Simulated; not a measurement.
# Se4Y4F4, a composed functional: a self-consistent calculation at fixed positions

Program: an electronic-structure code (development build), plane waves with its own PAW datasets. The cell is strained, with displaced atoms. It was generated, and needn't be a real material.

## Input

Lengths are in Å, energies in eV and positions fractional. Keys for the starting density, mixing and convergence are left out.

```yaml
crystal:
  lattice:
    - [10.103685, -0.013833, 0.050284]
    - [-0.008812, 6.463361, -0.035475]
    - [0.020698, -0.022923, 4.152783]
  atoms:
    - { symbol: Se, position: [0.419762, 0.234795, 0.250922] }
    - { symbol: Se, position: [0.580363, 0.762256, 0.745467] }
    - { symbol: Se, position: [0.922592, 0.272223, 0.254517] }
    - { symbol: Se, position: [0.078373, 0.733415, 0.755931] }
    - { symbol: "Y", position: [0.169415, 0.032508, 0.262466] }
    - { symbol: "Y", position: [0.837849, 0.964568, 0.742618] }
    - { symbol: "Y", position: [0.669278, 0.471794, 0.263607] }
    - { symbol: "Y", position: [0.336606, 0.533668, 0.758496] }
    - { symbol: F, position: [0.466029, 0.102442, 0.748194] }
    - { symbol: F, position: [0.528123, 0.909953, 0.254264] }
    - { symbol: F, position: [0.969159, 0.405, 0.754775] }
    - { symbol: F, position: [0.028085, 0.593781, 0.249531] }
kpoints:
  mp_grid: { grid: [2, 3, 4], shift: [0.0, 0.5, 0.0] }
magnetization:
  spin_polarized: false
scf:
  occupations: { method: fermi_dirac }
  lower_state_search: "off"
hamiltonian:
  pseudopotentials: { kind: paw }
  xc: { exchange: r2scan, correlation: pbe }
basis:
  ecutwfc: 500
```

## Result

- Free energy: -40589.9549 eV per cell, -3382.4962 eV per atom (its zero depends on the PAW datasets)
- Energy extrapolated to zero smearing: -40589.9327 eV per cell
- Valence electrons: 136
- k-points at the start of the run: 14
- Spin: not polarised

Electrons near each atom are the smooth valence density's integral over a sphere (radii in Å: Se 1.40, Y 1.40, F 0.96). The spheres may overlap, only waves up to 11 Å⁻¹ are summed, and the values aren't ionic charges.

| Atom | Electrons |
|---|---|
| Se 1 | 15.07 |
| Se 2 | 15.07 |
| Se 3 | 15.05 |
| Se 4 | 15.06 |
| Y 5 | 8.69 |
| Y 6 | 8.70 |
| Y 7 | 8.70 |
| Y 8 | 8.70 |
| F 9 | 6.71 |
| F 10 | 6.71 |
| F 11 | 6.72 |
| F 12 | 6.72 |

Long-wave Fourier components of the smooth valence density, as its integral over the cell times exp(-iG·r), in electrons:

| h k l | d, Å | Re | Im |
|---|---|---|---|
| 1 0 0 | 10.103 | 0.30 | -0.25 |
| 0 1 0 | 6.463 | -1.17 | 0.08 |
| 1 -1 0 | 5.451 | -9.35 | -1.27 |
| 1 1 0 | 5.438 | -10.9 | -0.66 |
| 2 0 0 | 5.052 | 39.0 | 1.19 |
| 0 0 1 | 4.152 | -1.46 | 0.01 |
| 2 -1 0 | 3.985 | -43.9 | 0.28 |
| 2 1 0 | 3.975 | 42.8 | -0.31 |
| 1 0 1 | 3.854 | 0.39 | -1.06 |
| 1 0 -1 | 3.827 | 0.79 | -1.14 |
| 0 1 -1 | 3.511 | 38.4 | 0.58 |
| 0 1 1 | 3.476 | -40.0 | 0.54 |
| 3 0 0 | 3.368 | 1.25 | -0.13 |
| 1 -1 1 | 3.327 | -18.4 | 1.28 |

This state isn't known to be the ground state.
